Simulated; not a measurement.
# TeO2Rh2, PBE: a self-consistent calculation at fixed positions

Program: an electronic-structure code (development build), plane waves with its own PAW datasets. The cell is a known structure type with other elements put in, at an estimated volume. It was generated, and needn't be a real material.

## Input

Lengths are in Å, energies in eV and positions fractional. Keys for the starting density, mixing and convergence are left out.

```yaml
crystal:
  lattice:
    - [0.0, 3.58266, 0.0]
    - [3.58266, 0.0, 0.0]
    - [1.79133, 1.79133, -5.689713]
  atoms:
    - { symbol: Te, position: [0.0, 0.0, 0.0] }
    - { symbol: O, position: [0.25, 0.75, 0.5] }
    - { symbol: O, position: [0.75, 0.25, 0.5] }
    - { symbol: Rh, position: [0.34175, 0.34175, 0.3165], spin: 1, spin_axis: [0.39973, -0.34524, 0.84913] }
    - { symbol: Rh, position: [0.65825, 0.65825, 0.6835], spin: 1, spin_axis: [0.27383, -0.87014, -0.40973] }
kpoints:
  mp_grid: { grid: [5, 5, 3], shift: [0.5, 0.5, 0.5] }
magnetization:
  noncollinear: true
  spin_orbit: false
scf:
  occupations: { method: fermi_dirac }
hamiltonian:
  pseudopotentials: { kind: paw }
  xc: pbe
basis:
  ecutwfc: 420
```

## Result

- Free energy: -20915.4391 eV per cell, -4183.0878 eV per atom (its zero depends on the PAW datasets)
- Energy extrapolated to zero smearing: -20915.3674 eV per cell
- Valence electrons: 62
- k-points at the start of the run: 24
- Spin: spinor wavefunctions, with every site's spin moment under 0.01 μB

Electrons near each atom are the smooth valence density's integral over a sphere (radii in Å: Te 1.40, O 0.95, Rh 1.40). The spheres may overlap, only waves up to 11 Å⁻¹ are summed, and the values aren't ionic charges.

| Atom | Electrons |
|---|---|
| Te 1 | 13.96 |
| O 2 | 5.62 |
| O 3 | 5.62 |
| Rh 4 | 16.27 |
| Rh 5 | 16.27 |

Long-wave Fourier components of the smooth valence density, as its integral over the cell times exp(-iG·r), in electrons:

| h k l | d, Å | Re | Im |
|---|---|---|---|
| 0 0 1 | 5.690 | -9.45 | 0.00 |
| 0 1 0 | 3.417 | -2.44 | 0.00 |
| 0 1 1 | 3.417 | -2.44 | 0.00 |
| 1 0 0 | 3.417 | -2.44 | 0.00 |
| 1 0 1 | 3.417 | -2.44 | 0.00 |
| 0 0 2 | 2.845 | 3.70 | 0.00 |
| 0 1 2 | 2.605 | 26.6 | 0.00 |
| 0 1 -1 | 2.605 | 26.6 | 0.00 |
| 1 0 2 | 2.605 | 26.6 | 0.00 |
| 1 0 -1 | 2.605 | 26.6 | 0.00 |
| 1 1 1 | 2.533 | 18.5 | 0.00 |
| 1 -1 0 | 2.533 | 18.5 | 0.00 |
| 1 1 0 | 2.314 | 7.58 | 0.00 |
| 1 1 2 | 2.314 | 7.58 | 0.00 |

This state isn't known to be the ground state.
